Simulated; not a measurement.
# BaMg2Si2, PBE: a self-consistent calculation at fixed positions

Program: an electronic-structure code (development build), plane waves with its own PAW datasets. The cell is strained, with displaced atoms. It was generated, and needn't be a real material.

## Input

Lengths are in Å, energies in eV and positions fractional. Keys for the starting density, mixing and convergence are left out.

```yaml
crystal:
  lattice:
    - [-0.009024, 4.5412, 0.169763]
    - [4.441476, -0.009024, -0.010043]
    - [2.228202, 2.06365, -5.460775]
  atoms:
    - { symbol: Ba, position: [0.01742, 0.048634, 0.970501] }
    - { symbol: Mg, position: [0.765694, 0.264438, 0.491155] }
    - { symbol: Mg, position: [0.275599, 0.771296, 0.488492] }
    - { symbol: Si, position: [0.391682, 0.357522, 0.262011] }
    - { symbol: Si, position: [0.593338, 0.643936, 0.750114] }
kpoints:
  mp_grid: { grid: [4, 5, 3], shift: [0.5, 0.5, 0.0] }
magnetization:
  spin_polarized: false
scf:
  occupations: { method: fermi_dirac }
  lower_state_search: "off"
hamiltonian:
  pseudopotentials: { kind: paw }
  xc: pbe
basis:
  ecutwfc: 420
```

## Result

- Free energy: -11069.6102 eV per cell, -2213.9220 eV per atom (its zero depends on the PAW datasets)
- Energy extrapolated to zero smearing: -11069.5915 eV per cell
- Valence electrons: 38
- k-points at the start of the run: 30
- Spin: not polarised

Electrons near each atom are the smooth valence density's integral over a sphere (radii in Å: Ba 1.40, Mg 1.40, Si 1.40). The spheres may overlap, only waves up to 11 Å⁻¹ are summed, and the values aren't ionic charges.

| Atom | Electrons |
|---|---|
| Ba 1 | 7.42 |
| Mg 2 | 9.18 |
| Mg 3 | 9.25 |
| Si 4 | 3.32 |
| Si 5 | 3.28 |

Long-wave Fourier components of the smooth valence density, as the integral over the cell of the density times exp(-iG·r), in electrons:

| h k l | d, Å | Re | Im |
|---|---|---|---|
| 0 0 1 | 5.529 | -10.9 | 0.20 |
| 1 0 0 | 4.306 | 1.43 | -0.74 |
| 0 1 1 | 4.127 | 1.90 | -0.50 |
| 0 1 0 | 4.115 | 2.86 | -1.67 |
| 1 0 1 | 4.089 | 3.37 | 0.37 |
| 1 -1 0 | 3.178 | -8.47 | 1.11 |
| 1 1 1 | 3.166 | -8.23 | 1.76 |
| 1 0 -1 | 2.969 | 5.22 | -0.95 |
| 0 1 2 | 2.842 | 4.52 | 0.10 |
| 0 1 -1 | 2.831 | 3.91 | -1.29 |
| 1 -1 -1 | 2.823 | 17.2 | -1.05 |
| 1 1 0 | 2.807 | 16.1 | -4.48 |
| 0 0 2 | 2.765 | 14.5 | 2.92 |
| 1 0 2 | 2.762 | 4.14 | 0.72 |

This state isn't known to be the ground state.
